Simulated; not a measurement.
# O5InBiBa2, r2SCAN: a self-consistent calculation at fixed positions

Program: an electronic-structure code (development build), plane waves with its own PAW datasets. The cell is a known structure type with other elements put in, at an estimated volume. It was generated, and needn't be a real material.

## Input

Lengths are in Å, energies in eV and positions fractional. Keys for the starting density, mixing and convergence are left out.

```yaml
crystal:
  lattice:
    - [3.993395, 0.0, 0.0]
    - [0.0, 3.993395, 0.0]
    - [0.0, 0.0, 9.895322]
  atoms:
    - { symbol: O, position: [0.5, 0.5, 0.0] }
    - { symbol: In, position: [0.0, 0.0, 0.5] }
    - { symbol: O, position: [0.5, 0.0, 0.5] }
    - { symbol: O, position: [0.0, 0.5, 0.5] }
    - { symbol: Bi, position: [0.0, 0.0, 0.0] }
    - { symbol: O, position: [0.0, 0.0, 0.3] }
    - { symbol: O, position: [0.0, 0.0, 0.7] }
    - { symbol: Ba, position: [0.5, 0.5, 0.308] }
    - { symbol: Ba, position: [0.5, 0.5, 0.692] }
kpoints:
  mp_grid: { grid: [5, 5, 2], shift: [0.5, 0.5, 0.0] }
magnetization:
  spin_polarized: false
scf:
  occupations: { method: fermi_dirac }
  lower_state_search: "off"
hamiltonian:
  pseudopotentials: { kind: paw }
  xc: r2scan
basis:
  ecutwfc: 500
```

## Result

- Free energy: -32796.9280 eV per cell, -3644.1031 eV per atom (its zero depends on the PAW datasets)
- Energy extrapolated to zero smearing: -32796.8967 eV per cell
- Valence electrons: 78
- k-points at the start of the run: 12
- Spin: not polarised

Electrons near each atom are the smooth valence density's integral over a sphere (radii in Å: O 0.95, In 1.40, Bi 1.40, Ba 1.40). The spheres may overlap, only waves up to 11 Å⁻¹ are summed, and the values aren't ionic charges.

| Atom | Electrons |
|---|---|
| O 1 | 5.42 |
| In 2 | 12.57 |
| O 3 | 5.81 |
| O 4 | 5.81 |
| Bi 5 | 12.39 |
| O 6 | 5.65 |
| O 7 | 5.65 |
| Ba 8 | 7.41 |
| Ba 9 | 7.41 |

Long-wave Fourier components of the smooth valence density, as its integral over the cell times exp(-iG·r), in electrons:

| h k l | d, Å | Re | Im |
|---|---|---|---|
| 0 0 1 | 9.895 | -14.3 | 0.00 |
| 0 0 2 | 4.948 | 19.4 | 0.00 |
| 0 1 0 | 3.993 | 13.9 | 0.00 |
| 1 0 0 | 3.993 | 13.9 | 0.00 |
| 0 1 1 | 3.703 | -4.14 | 0.00 |
| 0 1 -1 | 3.703 | -4.14 | 0.00 |
| 1 0 1 | 3.703 | -4.14 | 0.00 |
| 1 0 -1 | 3.703 | -4.14 | 0.00 |
| 0 0 3 | 3.298 | 10.6 | 0.00 |
| 0 1 2 | 3.107 | 9.09 | 0.00 |
| 0 1 -2 | 3.107 | 9.09 | 0.00 |
| 1 0 2 | 3.107 | 9.09 | 0.00 |
| 1 0 -2 | 3.107 | 9.09 | 0.00 |
| 1 1 0 | 2.824 | 24.9 | 0.00 |

This state isn't known to be the ground state.
